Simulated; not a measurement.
# ScF6Rb2Ba, a composed functional: a self-consistent calculation at fixed positions

Program: an electronic-structure code (development build), plane waves with its own PAW datasets. The cell is a known structure type with other elements put in, at an estimated volume. It was generated, and needn't be a real material.

## Input

Lengths are in Å, energies in eV and positions fractional. Keys for the starting density, mixing and convergence are left out.

```yaml
crystal:
  lattice:
    - [0.0, 4.526913, 4.526913]
    - [4.526913, 0.0, 4.526913]
    - [4.526913, 4.526913, 0.0]
  atoms:
    - { symbol: Sc, position: [0.0, 0.0, 0.0] }
    - { symbol: F, position: [0.78, 0.22, 0.22] }
    - { symbol: F, position: [0.22, 0.78, 0.22] }
    - { symbol: F, position: [0.22, 0.78, 0.78] }
    - { symbol: F, position: [0.78, 0.22, 0.78] }
    - { symbol: F, position: [0.22, 0.22, 0.78] }
    - { symbol: F, position: [0.78, 0.78, 0.22] }
    - { symbol: Rb, position: [0.25, 0.25, 0.25] }
    - { symbol: Rb, position: [0.75, 0.75, 0.75] }
    - { symbol: Ba, position: [0.5, 0.5, 0.5] }
kpoints:
  mp_grid: { grid: [4, 4, 4], shift: [0.0, 0.0, 0.0] }
magnetization:
  spin_polarized: false
scf:
  occupations: { method: fermi_dirac, width: 0.0512 }
  lower_state_search: "off"
hamiltonian:
  pseudopotentials: { kind: paw }
  xc: { exchange: rpw86, correlation: pbe }
basis:
  ecutwfc: 420
```

## Result

- Free energy: -19675.9928 eV per cell, -1967.5993 eV per atom (its zero depends on the PAW datasets)
- Energy extrapolated to zero smearing: -19675.9698 eV per cell
- Valence electrons: 81
- k-points at the start of the run: 8
- Spin: not polarised

Electrons near each atom are the smooth valence density's integral over a sphere (radii in Å: Sc 1.40, F 0.96, Rb 1.40, Ba 1.40). The spheres may overlap, only waves up to 11 Å⁻¹ are summed, and the values aren't ionic charges.

| Atom | Electrons |
|---|---|
| Sc 1 | 10.44 |
| F 2 | 6.73 |
| F 3 | 6.73 |
| F 4 | 6.73 |
| F 5 | 6.73 |
| F 6 | 6.73 |
| F 7 | 6.73 |
| Rb 8 | 7.45 |
| Rb 9 | 7.45 |
| Ba 10 | 7.44 |

Long-wave Fourier components of the smooth valence density, as its integral over the cell times exp(-iG·r), in electrons:

| h k l | d, Å | Re | Im |
|---|---|---|---|
| 0 0 1 | 5.227 | 9.41 | 0.00 |
| 0 1 0 | 5.227 | 9.41 | 0.00 |
| 1 0 0 | 5.227 | 9.41 | 0.00 |
| 1 1 1 | 5.227 | 9.41 | 0.00 |
| 0 1 1 | 4.527 | 15.6 | 0.00 |
| 1 0 1 | 4.527 | 15.6 | 0.00 |
| 1 1 0 | 4.527 | 15.6 | 0.00 |
| 1 2 1 | 3.201 | 9.65 | 0.00 |
| 2 1 1 | 3.201 | 9.65 | 0.00 |
| 0 1 -1 | 3.201 | 9.65 | 0.00 |
| 1 0 -1 | 3.201 | 9.65 | 0.00 |
| 1 1 2 | 3.201 | 9.65 | 0.00 |
| 1 -1 0 | 3.201 | 9.65 | 0.00 |
| 0 1 2 | 2.730 | 1.26 | 0.00 |

This state isn't known to be the ground state.
